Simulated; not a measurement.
# Na2N2O6, PBE: a self-consistent calculation at fixed positions

Program: an electronic-structure code (development build), plane waves with its own PAW datasets. The cell is strained, with displaced atoms. It was generated, and needn't be a real material.

## Input

Lengths are in Å, energies in eV and positions fractional. Keys for the starting density, mixing and convergence are left out.

```yaml
crystal:
  lattice:
    - [5.095142, 0.0371, 0.051715]
    - [-2.515442, 4.258945, -0.072209]
    - [-2.479673, 1.348091, 5.498036]
  atoms:
    - { symbol: Na, position: [0.019859, 0.008018, 0.007151] }
    - { symbol: Na, position: [0.507077, 0.515624, 0.502101] }
    - { symbol: "N", position: [0.253144, 0.767635, 0.743345] }
    - { symbol: "N", position: [0.752649, 0.260567, 0.238862] }
    - { symbol: O, position: [0.498801, 0.740958, 0.754755] }
    - { symbol: O, position: [0.23915, 0.987209, 0.754072] }
    - { symbol: O, position: [0.995486, 0.494662, 0.746723] }
    - { symbol: O, position: [0.500454, 0.255289, 0.257584] }
    - { symbol: O, position: [0.736098, 0.990744, 0.257041] }
    - { symbol: O, position: [0.002988, 0.499193, 0.258713] }
kpoints:
  mp_grid: { grid: [4, 4, 3], shift: [0.0, 0.5, 0.5] }
magnetization:
  spin_polarized: false
scf:
  occupations: { method: fermi_dirac }
  lower_state_search: "off"
hamiltonian:
  pseudopotentials: { kind: paw }
  xc: pbe
basis:
  ecutwfc: 420
```

## Result

- Free energy: -7139.2610 eV per cell, -713.9261 eV per atom (its zero depends on the PAW datasets)
- Energy extrapolated to zero smearing: -7139.2610 eV per cell
- Valence electrons: 64
- k-points at the start of the run: 24
- Spin: not polarised

Electrons near each atom are the smooth valence density's integral over a sphere (radii in Å: Na 1.40, N 1.02, O 0.95). The spheres may overlap, only waves up to 11 Å⁻¹ are summed, and the values aren't ionic charges.

| Atom | Electrons |
|---|---|
| Na 1 | 8.38 |
| Na 2 | 8.44 |
| N 3 | 6.78 |
| N 4 | 6.59 |
| O 5 | 5.90 |
| O 6 | 6.22 |
| O 7 | 5.86 |
| O 8 | 5.87 |
| O 9 | 5.98 |
| O 10 | 6.03 |

Long-wave Fourier components of the smooth valence density, as its integral over the cell times exp(-iG·r), in electrons:

| h k l | d, Å | Re | Im |
|---|---|---|---|
| 0 0 1 | 5.537 | -0.52 | -0.22 |
| 1 0 0 | 4.266 | -0.19 | -0.54 |
| 1 -1 -1 | 4.177 | 0.16 | -0.81 |
| 0 1 0 | 4.163 | -0.39 | 0.84 |
| 1 -1 0 | 3.898 | -2.21 | -0.45 |
| 1 0 -1 | 3.881 | -2.40 | -1.52 |
| 0 1 1 | 3.769 | -1.99 | -1.11 |
| 1 0 1 | 3.032 | 27.6 | -0.89 |
| 0 1 -1 | 3.012 | 28.1 | -0.94 |
| 1 -1 -2 | 2.961 | 27.5 | 0.56 |
| 0 0 2 | 2.769 | -17.7 | 0.13 |
| 1 -1 1 | 2.677 | 0.40 | -0.86 |
| 1 0 -2 | 2.644 | 0.06 | 0.30 |
| 0 1 2 | 2.596 | 0.19 | -0.25 |

This state isn't known to be the ground state.
